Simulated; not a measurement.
# Co2B6V2, a composed functional: a self-consistent calculation at fixed positions

Program: an electronic-structure code (development build), plane waves with its own PAW datasets. The cell is strained, with displaced atoms. It was generated, and needn't be a real material.

## Input

Lengths are in Å, energies in eV and positions fractional. Keys for the starting density, mixing and convergence are left out.

```yaml
crystal:
  lattice:
    - [3.063582, 0.008279, 0.004676]
    - [1.507894, -8.776924, 0.024472]
    - [-0.004583, 0.007517, -2.977556]
  atoms:
    - { symbol: Co, position: [0.186942, 0.588515, 0.743197] }
    - { symbol: Co, position: [0.791161, 0.40554, 0.25942] }
    - { symbol: B, position: [0.670008, 0.682991, 0.700237] }
    - { symbol: B, position: [0.385468, 0.29719, 0.215384] }
    - { symbol: V, position: [0.890867, 0.143967, 0.75991] }
    - { symbol: V, position: [0.084347, 0.875189, 0.253272] }
    - { symbol: B, position: [0.324074, 0.348441, 0.71872] }
    - { symbol: B, position: [0.677349, 0.648933, 0.257731] }
    - { symbol: B, position: [0.452792, 0.94997, 0.720433] }
    - { symbol: B, position: [0.477147, 0.064172, 0.257221] }
kpoints:
  mp_grid: { grid: [4, 1, 4], shift: [0, 0, 0] }
magnetization:
  spin_polarized: false
scf:
  occupations: { method: fermi_dirac }
hamiltonian:
  pseudopotentials: { kind: paw }
  xc: { preset: r2scan0, exx: 0.21 }
basis:
  ecutwfc: 500
```

## Result

The hybrid ran on the mesh above. Its free energy and density were then corrected to a 6×2×6 mesh, by adding the change that an r2SCAN run showed between the two meshes.

- Free energy: -17026.3030 eV per cell, -1702.6303 eV per atom (its zero depends on the PAW datasets)
- Valence electrons: 78
- k-points at the start of the run: 10
- Spin: not polarised

Electrons near each atom are the smooth valence density's integral over a sphere (radii in Å: Co 1.39, B 1.15, V 1.40). The spheres may overlap, only waves up to 11 Å⁻¹ are summed, and the values aren't ionic charges.

| Atom | Electrons |
|---|---|
| Co 1 | 18.02 |
| Co 2 | 17.95 |
| B 3 | 4.38 |
| B 4 | 4.19 |
| V 5 | 12.80 |
| V 6 | 12.71 |
| B 7 | 3.68 |
| B 8 | 3.75 |
| B 9 | 3.41 |
| B 10 | 3.38 |

Long-wave Fourier components of the smooth valence density, as its integral over the cell times exp(-iG·r), in electrons:

| h k l | d, Å | Re | Im |
|---|---|---|---|
| 0 1 0 | 8.781 | -11.2 | -1.86 |
| 0 2 0 | 4.390 | 8.30 | 0.04 |
| 1 0 0 | 3.021 | 16.1 | 1.35 |
| 1 1 0 | 3.015 | 17.2 | 0.52 |
| 0 0 1 | 2.978 | -1.83 | -0.06 |
| 0 3 0 | 2.927 | -2.83 | 3.02 |
| 0 1 -1 | 2.824 | 3.96 | 0.07 |
| 0 1 1 | 2.816 | -1.46 | -2.02 |
| 1 -1 0 | 2.720 | -14.6 | -1.95 |
| 1 2 0 | 2.708 | -6.98 | -2.58 |
| 0 2 -1 | 2.470 | -33.3 | 0.10 |
| 0 2 1 | 2.458 | 31.9 | -1.21 |
| 1 -2 0 | 2.315 | 10.2 | -1.46 |
| 1 3 0 | 2.303 | 14.5 | 3.07 |

This state isn't known to be the ground state.
